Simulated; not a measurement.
# F3KMnNb3O3, r2SCAN: a self-consistent calculation at fixed positions

Program: an electronic-structure code (development build), plane waves with its own PAW datasets. The cell is a stack of two films. It was generated, and needn't be a real material.

## Input

Lengths are in Å, energies in eV and positions fractional. Keys for the starting density, mixing and convergence are left out.

```yaml
crystal:
  lattice:
    - [4.103505, 0.016985, 0.060172]
    - [-0.016985, -4.162886, 0.015561]
    - [0.129855, -0.033581, 9.141521]
  atoms:
    - { symbol: F, position: [0.60951, 0.835039, 0.121227] }
    - { symbol: F, position: [0.093584, 0.374164, 0.13711] }
    - { symbol: F, position: [0.613752, 0.299936, 0.356202] }
    - { symbol: K, position: [0.108653, 0.75595, 0.345808] }
    - { symbol: Mn, position: [0.559007, 0.307003, 0.108678], spin: 4.5 }
    - { symbol: Nb, position: [0.839361, 0.950052, 0.633133], spin: 1.0 }
    - { symbol: Nb, position: [0.389862, 0.059181, 0.860387], spin: -1.0 }
    - { symbol: Nb, position: [0.329016, 0.529626, 0.637643], spin: -1.0 }
    - { symbol: O, position: [0.309194, 0.466437, 0.903954] }
    - { symbol: O, position: [0.846128, 0.497528, 0.652196] }
    - { symbol: O, position: [0.801287, 0.017487, 0.888911] }
kpoints:
  mp_grid: { grid: [5, 4, 2], shift: [0.0, 0.0, 0.5] }
magnetization:
  spin_polarized: true
scf:
  occupations: { method: fermi_dirac }
hamiltonian:
  pseudopotentials: { kind: paw }
  xc: r2scan
basis:
  ecutwfc: 500
```

## Result

- Free energy: -23275.3172 eV per cell, -2115.9379 eV per atom (its zero depends on the PAW datasets)
- Energy extrapolated to zero smearing: -23275.2609 eV per cell
- Valence electrons: 102
- k-points at the start of the run: 20
- Spin: collinear
- Total spin moment of the cell: about 4.6 μB

Electrons near each atom are the smooth valence density's integral over a sphere (radii in Å: F 0.96, K 1.40, Mn 1.40, Nb 1.40, O 0.95). The spheres may overlap, only waves up to 11 Å⁻¹ are summed, and the values aren't ionic charges. The spin moments are the program's own, from other spheres that don't overlap.

| Atom | Electrons | Spin moment, μB |
|---|---|---|
| F 1 | 6.76 | 0.07 |
| F 2 | 6.77 | 0.07 |
| F 3 | 6.68 | 0.02 |
| K 4 | 7.90 | -0.01 |
| Mn 5 | 14.29 | 3.94 |
| Nb 6 | 11.74 | -0.04 |
| Nb 7 | 12.53 | -0.02 |
| Nb 8 | 11.65 | -0.03 |
| O 9 | 5.81 | 0.02 |
| O 10 | 5.90 | 0.00 |
| O 11 | 5.85 | 0.02 |

Long-wave Fourier components of the smooth valence density, as its integral over the cell times exp(-iG·r), in electrons:

| h k l | d, Å | Re | Im |
|---|---|---|---|
| 0 0 1 | 9.138 | 9.32 | 7.88 |
| 0 0 2 | 4.569 | -5.44 | -16.9 |
| 0 1 0 | 4.163 | -3.98 | -10.3 |
| 1 0 0 | 4.102 | -14.3 | 3.11 |
| 0 1 1 | 3.799 | -1.19 | -6.16 |
| 1 0 1 | 3.784 | -10.9 | 1.24 |
| 0 1 -1 | 3.777 | 10.6 | -20.3 |
| 1 0 -1 | 3.703 | -17.9 | -5.64 |
| 1 0 2 | 3.097 | 7.42 | 1.66 |
| 0 1 2 | 3.089 | -0.75 | 11.8 |
| 0 1 -2 | 3.066 | 1.03 | -15.9 |
| 0 0 3 | 3.046 | 3.85 | 0.67 |
| 1 0 -2 | 3.010 | -13.8 | 0.19 |
| 1 -1 0 | 2.934 | -0.93 | 0.55 |

This state isn't known to be the ground state.
